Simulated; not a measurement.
# Cs4Se4Mn2, PBEsol: a self-consistent calculation at fixed positions

Program: an electronic-structure code (development build), plane waves with its own PAW datasets. The cell is a known structure type with other elements put in, then strained and with its atoms displaced. It was generated, and needn't be a real material.

## Input

Lengths are in Å, energies in eV and positions fractional. Keys for the starting density, mixing and convergence are left out.

```yaml
crystal:
  lattice:
    - [-0.051382, 0.023181, 6.964865]
    - [7.777895, 0.049736, -0.057312]
    - [3.962101, 7.235297, -3.486414]
  atoms:
    - { symbol: Cs, position: [0.121832, 0.191697, 0.269863] }
    - { symbol: Cs, position: [0.829648, 0.859191, 0.685673] }
    - { symbol: Cs, position: [0.350568, 0.473574, 0.69193] }
    - { symbol: Cs, position: [0.623773, 0.51154, 0.337522] }
    - { symbol: Se, position: [0.888262, 0.278453, 0.817047] }
    - { symbol: Se, position: [0.110729, 0.731373, 0.188001] }
    - { symbol: Se, position: [0.635739, 0.053358, 0.249761] }
    - { symbol: Se, position: [0.378948, 0.919821, 0.77377] }
    - { symbol: Mn, position: [0.243515, 0.96817, 0.053309] }
    - { symbol: Mn, position: [0.750148, 0.99174, 0.014169] }
kpoints:
  mp_grid: { grid: [3, 3, 3], shift: [0.0, 0.5, 0.5] }
magnetization:
  spin_polarized: false
scf:
  occupations: { method: fermi_dirac }
  lower_state_search: "off"
hamiltonian:
  pseudopotentials: { kind: paw }
  xc: pbesol
basis:
  ecutwfc: 420
```

## Result

- Free energy: -51779.6727 eV per cell, -5177.9673 eV per atom (its zero depends on the PAW datasets)
- Energy extrapolated to zero smearing: -51779.3966 eV per cell
- Valence electrons: 130
- k-points at the start of the run: 14
- Spin: not polarised

Electrons near each atom are the smooth valence density's integral over a sphere (radii in Å: Cs 1.40, Se 1.40, Mn 1.40). The spheres may overlap, only waves up to 11 Å⁻¹ are summed, and the values aren't ionic charges.

| Atom | Electrons |
|---|---|
| Cs 1 | 6.69 |
| Cs 2 | 6.71 |
| Cs 3 | 6.67 |
| Cs 4 | 6.68 |
| Se 5 | 14.92 |
| Se 6 | 15.18 |
| Se 7 | 14.90 |
| Se 8 | 14.82 |
| Mn 9 | 14.29 |
| Mn 10 | 13.97 |

Long-wave Fourier components of the smooth valence density, as its integral over the cell times exp(-iG·r), in electrons:

| h k l | d, Å | Re | Im |
|---|---|---|---|
| 0 0 1 | 7.221 | 31.1 | -5.98 |
| 0 1 1 | 6.885 | 36.7 | -3.74 |
| 0 1 0 | 6.810 | 43.2 | 4.08 |
| 1 0 0 | 6.290 | 1.98 | 1.56 |
| 1 0 -1 | 6.256 | 10.3 | -0.05 |
| 1 -1 -1 | 5.227 | -3.17 | 1.04 |
| 1 1 0 | 5.150 | 9.67 | 0.36 |
| 1 -1 -2 | 4.241 | 35.5 | 1.21 |
| 1 -1 0 | 4.227 | -28.1 | 5.91 |
| 1 1 1 | 4.221 | 31.4 | -3.35 |
| 1 1 -1 | 4.166 | -20.5 | -1.20 |
| 0 1 2 | 4.117 | 23.6 | -7.43 |
| 0 1 -1 | 4.070 | 18.8 | 8.63 |
| 1 0 1 | 3.973 | 7.88 | -4.04 |

This state isn't known to be the ground state.
